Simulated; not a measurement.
# O5B2Ba6P2, PBE: a self-consistent calculation at fixed positions

Program: an electronic-structure code (development build), plane waves with its own PAW datasets. The cell is a crystal's, with a point defect. It was generated, and needn't be a real material.

## Input

Lengths are in Å, energies in eV and positions fractional. Keys for the starting density, mixing and convergence are left out.

```yaml
crystal:
  lattice:
    - [2.67219, 4.724684, 0.029939]
    - [-2.760373, 4.775597, 0.102516]
    - [-0.178158, 0.18772, 13.163486]
  atoms:
    - { symbol: O, position: [0.516273, 0.513974, 0.250575] }
    - { symbol: O, position: [0.478368, 0.048972, 0.750117] }
    - { symbol: O, position: [0.96954, 0.518946, 0.248933] }
    - { symbol: O, position: [0.475325, 0.50458, 0.754453] }
    - { symbol: O, position: [0.513341, 0.972291, 0.256513] }
    - { symbol: B, position: [0.335046, 0.344484, 0.742238] }
    - { symbol: B, position: [0.660937, 0.68601, 0.250942] }
    - { symbol: Ba, position: [0.320535, 0.325608, 0.100404] }
    - { symbol: Ba, position: [0.650744, 0.676424, 0.600428] }
    - { symbol: Ba, position: [0.339189, 0.340406, 0.403239] }
    - { symbol: Ba, position: [0.664323, 0.663372, 0.899587] }
    - { symbol: Ba, position: [0.996805, 0.000311, 0.254159] }
    - { symbol: Ba, position: [0.003961, 0.993576, 0.745621] }
    - { symbol: P, position: [0.007676, 0.00542, 0.001976] }
    - { symbol: P, position: [0.99878, 0.993214, 0.500718] }
kpoints:
  mp_grid: { grid: [4, 4, 2], shift: [0.5, 0.5, 0.5] }
magnetization:
  spin_polarized: false
scf:
  occupations: { method: fermi_dirac }
  lower_state_search: "off"
hamiltonian:
  pseudopotentials: { kind: paw }
  xc: pbe
basis:
  ecutwfc: 420
```

## Result

- Free energy: -40374.6403 eV per cell, -2691.6427 eV per atom (its zero depends on the PAW datasets)
- Energy extrapolated to zero smearing: -40374.6386 eV per cell
- Valence electrons: 106
- k-points at the start of the run: 16
- Spin: not polarised

Electrons near each atom are the smooth valence density's integral over a sphere (radii in Å: O 0.95, B 1.15, Ba 1.40, P 1.39). The spheres may overlap, only waves up to 11 Å⁻¹ are summed, and the values aren't ionic charges.

| Atom | Electrons |
|---|---|
| O 1 | 5.76 |
| O 2 | 5.82 |
| O 3 | 5.81 |
| O 4 | 5.81 |
| O 5 | 5.88 |
| B 6 | 3.95 |
| B 7 | 4.68 |
| Ba 8 | 7.40 |
| Ba 9 | 7.39 |
| Ba 10 | 7.40 |
| Ba 11 | 7.39 |
| Ba 12 | 7.45 |
| Ba 13 | 7.45 |
| P 14 | 4.36 |
| P 15 | 4.39 |

Long-wave Fourier components of the smooth valence density, as its integral over the cell times exp(-iG·r), in electrons:

| h k l | d, Å | Re | Im |
|---|---|---|---|
| 0 0 1 | 13.156 | -0.83 | -5.77 |
| 0 0 2 | 6.578 | -30.7 | 0.23 |
| 0 1 0 | 4.751 | -0.16 | 1.02 |
| 1 1 0 | 4.748 | 0.00 | -0.32 |
| 1 0 0 | 4.678 | -11.1 | -0.48 |
| 0 1 1 | 4.523 | -5.97 | 4.11 |
| 1 1 1 | 4.506 | 4.39 | 4.65 |
| 1 1 -1 | 4.427 | -5.78 | -6.84 |
| 1 0 -1 | 4.420 | 5.13 | 5.43 |
| 0 1 -1 | 4.417 | 4.74 | -5.24 |
| 1 0 1 | 4.395 | -3.74 | -5.63 |
| 0 0 3 | 4.385 | 1.07 | 5.08 |
| 0 1 2 | 3.921 | -0.39 | -1.47 |
| 1 1 2 | 3.902 | -0.58 | 0.72 |

This state isn't known to be the ground state.
